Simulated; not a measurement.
# Tl2Ti2P2S10, r2SCAN +U: a self-consistent calculation at fixed positions

Program: an electronic-structure code (development build), plane waves with its own PAW datasets. The cell matches entry 4000515 of the Crystallography Open Database, at 1.008 times its volume per atom.

## Input

Lengths are in Å, energies in eV and positions fractional. Keys for the starting density, mixing and convergence are left out.

```yaml
crystal:
  lattice:
    - [6.244483, 0.0, 0.0]
    - [-0.237236, 7.054641, 0.0]
    - [-1.199737, -2.568901, 8.579506]
  atoms:
    - { symbol: Tl, position: [0.27458, 0.31594, 0.5471] }
    - { symbol: Tl, position: [0.72542, 0.68406, 0.4529] }
    - { symbol: Ti, position: [0.5022, 0.2762, 0.0009] }
    - { symbol: Ti, position: [0.4978, 0.7238, 0.9991] }
    - { symbol: P, position: [0.723, 0.1032, 0.2715] }
    - { symbol: P, position: [0.277, 0.8968, 0.7285] }
    - { symbol: S, position: [0.3971, 0.0609, 0.1752] }
    - { symbol: S, position: [0.6029, 0.9391, 0.8248] }
    - { symbol: S, position: [0.333, 0.5428, 0.1337] }
    - { symbol: S, position: [0.667, 0.4572, 0.8663] }
    - { symbol: S, position: [0.8451, 0.3081, 0.1759] }
    - { symbol: S, position: [0.1549, 0.6919, 0.8241] }
    - { symbol: S, position: [0.1579, 0.1655, 0.8291] }
    - { symbol: S, position: [0.8421, 0.8345, 0.1709] }
    - { symbol: S, position: [0.7732, 0.185, 0.5029] }
    - { symbol: S, position: [0.2268, 0.815, 0.4971] }
kpoints:
  mp_grid: { grid: [3, 3, 2], shift: [0.0, 0.0, 0.5] }
magnetization:
  spin_polarized: false
scf:
  occupations: { method: fermi_dirac }
  lower_state_search: "off"
hamiltonian:
  pseudopotentials: { kind: paw }
  xc: r2scan
  hubbard:
    projectors: all-electron-ortho-atomic
    sites: [{ species: Ti, l: d, u_eff: 3.98 }]
basis:
  ecutwfc: 500
```

## Result

- Free energy: -38508.9768 eV per cell, -2406.8111 eV per atom (its zero depends on the PAW datasets)
- Energy extrapolated to zero smearing: -38508.9768 eV per cell
- Valence electrons: 120
- k-points at the start of the run: 9
- Spin: not polarised

Electrons near each atom are the smooth valence density's integral over a sphere (radii in Å: Tl 1.40, Ti 1.40, P 1.39, S 1.32). The spheres may overlap, only waves up to 11 Å⁻¹ are summed, and the values aren't ionic charges.

| Atom | Electrons |
|---|---|
| Tl 1 | 11.13 |
| Tl 2 | 11.13 |
| Ti 3 | 10.96 |
| Ti 4 | 10.96 |
| P 5 | 5.64 |
| P 6 | 5.64 |
| S 7 | 5.49 |
| S 8 | 5.49 |
| S 9 | 5.42 |
| S 10 | 5.42 |
| S 11 | 5.48 |
| S 12 | 5.48 |
| S 13 | 5.47 |
| S 14 | 5.47 |
| S 15 | 5.45 |
| S 16 | 5.45 |

Eigenvalues of the Hubbard occupation matrices (for one spin):

- Ti 3 3d: 0.12 0.14 0.16 0.38 0.40
- Ti 4 3d: 0.12 0.14 0.16 0.38 0.40

Long-wave Fourier components of the smooth valence density, as its integral over the cell times exp(-iG·r), in electrons:

| h k l | d, Å | Re | Im |
|---|---|---|---|
| 0 0 1 | 8.579 | 9.61 | 0.00 |
| 0 1 0 | 6.758 | -1.00 | 0.00 |
| 0 1 -1 | 6.252 | -0.49 | 0.00 |
| 1 0 0 | 6.172 | -25.5 | 0.00 |
| 1 0 -1 | 5.404 | -34.8 | 0.00 |
| 1 -1 0 | 4.736 | 7.73 | 0.00 |
| 0 1 1 | 4.695 | -1.31 | 0.00 |
| 1 0 1 | 4.692 | -4.35 | 0.00 |
| 1 1 -1 | 4.481 | 5.63 | 0.00 |
| 1 1 0 | 4.398 | -2.76 | 0.00 |
| 1 -1 1 | 4.309 | -3.65 | 0.00 |
| 0 0 2 | 4.290 | 21.1 | 0.00 |
| 0 1 -2 | 4.209 | -4.70 | 0.00 |
| 1 -1 -1 | 4.001 | -9.85 | 0.00 |

This state isn't known to be the ground state.
